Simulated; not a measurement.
# Si4Sr4Er4, PBE: a self-consistent calculation at fixed positions

Program: an electronic-structure code (development build), plane waves with its own PAW datasets. The cell is a known structure type with other elements put in, then strained and with its atoms displaced. It was generated, and needn't be a real material.

## Input

Lengths are in Å, energies in eV and positions fractional. Keys for the starting density, mixing and convergence are left out.

```yaml
crystal:
  lattice:
    - [8.064143, 0.076834, 0.096053]
    - [0.046851, 4.956514, 0.057439]
    - [0.108635, 0.106536, 9.162391]
  atoms:
    - { symbol: Si, position: [0.269372, 0.258649, 0.390625] }
    - { symbol: Si, position: [0.222006, 0.759363, 0.88535] }
    - { symbol: Si, position: [0.756629, 0.265704, 0.113806] }
    - { symbol: Si, position: [0.712111, 0.776353, 0.616145] }
    - { symbol: Sr, position: [0.02153, 0.308806, 0.69028] }
    - { symbol: Sr, position: [0.471903, 0.767751, 0.17708] }
    - { symbol: Sr, position: [0.52098, 0.234343, 0.848792] }
    - { symbol: Sr, position: [0.976254, 0.74577, 0.333068] }
    - { symbol: Er, position: [0.174623, 0.25536, 0.069883] }
    - { symbol: Er, position: [0.360354, 0.727161, 0.58311] }
    - { symbol: Er, position: [0.667902, 0.242681, 0.438288] }
    - { symbol: Er, position: [0.849263, 0.782587, 0.912299] }
kpoints:
  mp_grid: { grid: [3, 4, 2], shift: [0.5, 0.0, 0.5] }
magnetization:
  spin_polarized: false
scf:
  occupations: { method: fermi_dirac }
  lower_state_search: "off"
hamiltonian:
  pseudopotentials: { kind: paw }
  xc: pbe
basis:
  ecutwfc: 420
```

## Result

- Free energy: -65069.3822 eV per cell, -5422.4485 eV per atom (its zero depends on the PAW datasets)
- Energy extrapolated to zero smearing: -65068.2199 eV per cell
- Valence electrons: 144
- k-points at the start of the run: 12
- Spin: not polarised

Electrons near each atom are the smooth valence density's integral over a sphere (radii in Å: Si 1.40, Sr 1.40, Er 1.40). The spheres may overlap, only waves up to 11 Å⁻¹ are summed, and the values aren't ionic charges.

| Atom | Electrons |
|---|---|
| Si 1 | 3.09 |
| Si 2 | 3.19 |
| Si 3 | 3.09 |
| Si 4 | 3.22 |
| Sr 5 | 8.04 |
| Sr 6 | 8.03 |
| Sr 7 | 8.06 |
| Sr 8 | 8.01 |
| Er 9 | 20.00 |
| Er 10 | 20.00 |
| Er 11 | 20.00 |
| Er 12 | 20.00 |

Long-wave Fourier components of the smooth valence density, as its integral over the cell times exp(-iG·r), in electrons:

| h k l | d, Å | Re | Im |
|---|---|---|---|
| 0 0 1 | 9.159 | 0.65 | 4.51 |
| 1 0 0 | 8.061 | -2.36 | 0.17 |
| 1 0 1 | 6.123 | 22.2 | -4.17 |
| 1 0 -1 | 5.982 | 25.7 | -5.65 |
| 0 1 0 | 4.955 | 0.27 | -0.10 |
| 0 0 2 | 4.579 | 28.1 | 1.49 |
| 0 1 1 | 4.400 | -10.2 | -2.95 |
| 0 1 -1 | 4.317 | 20.8 | -0.90 |
| 1 1 0 | 4.257 | -1.54 | 6.51 |
| 1 -1 0 | 4.187 | -0.14 | 6.26 |
| 2 0 0 | 4.031 | -11.9 | 4.05 |
| 1 0 2 | 4.022 | -44.0 | 8.07 |
| 1 0 -2 | 3.942 | 36.1 | -6.10 |
| 1 1 1 | 3.908 | -43.0 | 3.23 |

This state isn't known to be the ground state.
